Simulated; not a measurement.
# Ag4Sm4, PBE: a self-consistent calculation at fixed positions

Program: an electronic-structure code (development build), plane waves with its own PAW datasets. The cell is strained, with displaced atoms. It was generated, and needn't be a real material.

## Input

Lengths are in Å, energies in eV and positions fractional. Keys for the starting density, mixing and convergence are left out.

```yaml
crystal:
  lattice:
    - [3.700056, 3.727448, -3.716491]
    - [-3.708921, 3.736507, 3.716684]
    - [3.724401, -0.004335, 3.7365]
  atoms:
    - { symbol: Ag, position: [0.991392, 0.001402, 0.098259] }
    - { symbol: Ag, position: [0.562087, 0.522708, 0.984996] }
    - { symbol: Ag, position: [0.748713, 0.252515, 0.510397] }
    - { symbol: Ag, position: [0.245064, 0.738258, 0.463387] }
    - { symbol: Sm, position: [0.281612, 0.284671, 0.47953], spin: 5.0 }
    - { symbol: Sm, position: [0.70009, 0.756035, 0.521297], spin: 5.0 }
    - { symbol: Sm, position: [0.481181, 0.029982, 0.972512], spin: 5.0 }
    - { symbol: Sm, position: [0.041458, 0.541977, 0.001379], spin: 5.0 }
kpoints:
  mp_grid: { grid: [3, 3, 4], shift: [0.5, 0.5, 0.0] }
magnetization:
  spin_polarized: true
scf:
  occupations: { method: fermi_dirac }
hamiltonian:
  pseudopotentials: { kind: paw }
  xc: pbe
basis:
  ecutwfc: 420
```

## Result

- Free energy: -63342.0346 eV per cell, -7917.7543 eV per atom (its zero depends on the PAW datasets)
- Energy extrapolated to zero smearing: -63341.5406 eV per cell
- Valence electrons: 140
- k-points at the start of the run: 19
- Spin: collinear
- Total spin moment of the cell: about 24.5 μB

Electrons near each atom are the smooth valence density's integral over a sphere (radii in Å: Ag 1.40, Sm 1.40). The spheres may overlap, only waves up to 11 Å⁻¹ are summed, and the values aren't ionic charges. The spin moments are the program's own, from other spheres that don't overlap.

| Atom | Electrons | Spin moment, μB |
|---|---|---|
| Ag 1 | 18.08 | 0.03 |
| Ag 2 | 18.14 | 0.04 |
| Ag 3 | 18.07 | 0.05 |
| Ag 4 | 18.16 | 0.04 |
| Sm 5 | 13.80 | 5.70 |
| Sm 6 | 13.81 | 5.64 |
| Sm 7 | 13.77 | 5.73 |
| Sm 8 | 13.77 | 5.65 |

Long-wave Fourier components of the smooth valence density, as its integral over the cell times exp(-iG·r), in electrons:

| h k l | d, Å | Re | Im |
|---|---|---|---|
| 0 1 0 | 6.088 | -3.52 | 3.52 |
| 1 0 0 | 6.078 | -5.50 | 2.02 |
| 0 0 1 | 5.276 | -2.64 | -8.57 |
| 1 -1 0 | 5.247 | -0.69 | -1.94 |
| 1 0 -1 | 3.990 | 10.5 | 14.4 |
| 0 1 1 | 3.988 | 2.40 | -4.53 |
| 0 1 -1 | 3.986 | -0.93 | 10.5 |
| 1 0 1 | 3.978 | -3.57 | -10.0 |
| 1 1 0 | 3.732 | 16.8 | 2.06 |
| 1 -1 -1 | 3.727 | 12.8 | -3.63 |
| 1 -1 1 | 3.714 | 15.0 | -16.3 |
| 1 -2 0 | 3.170 | 4.26 | 0.69 |
| 2 -1 0 | 3.166 | -4.69 | 13.6 |
| 1 1 -1 | 3.049 | -5.61 | 6.60 |

This state isn't known to be the ground state. An open f shell has many self-consistent states, and a run often ends in a higher one.
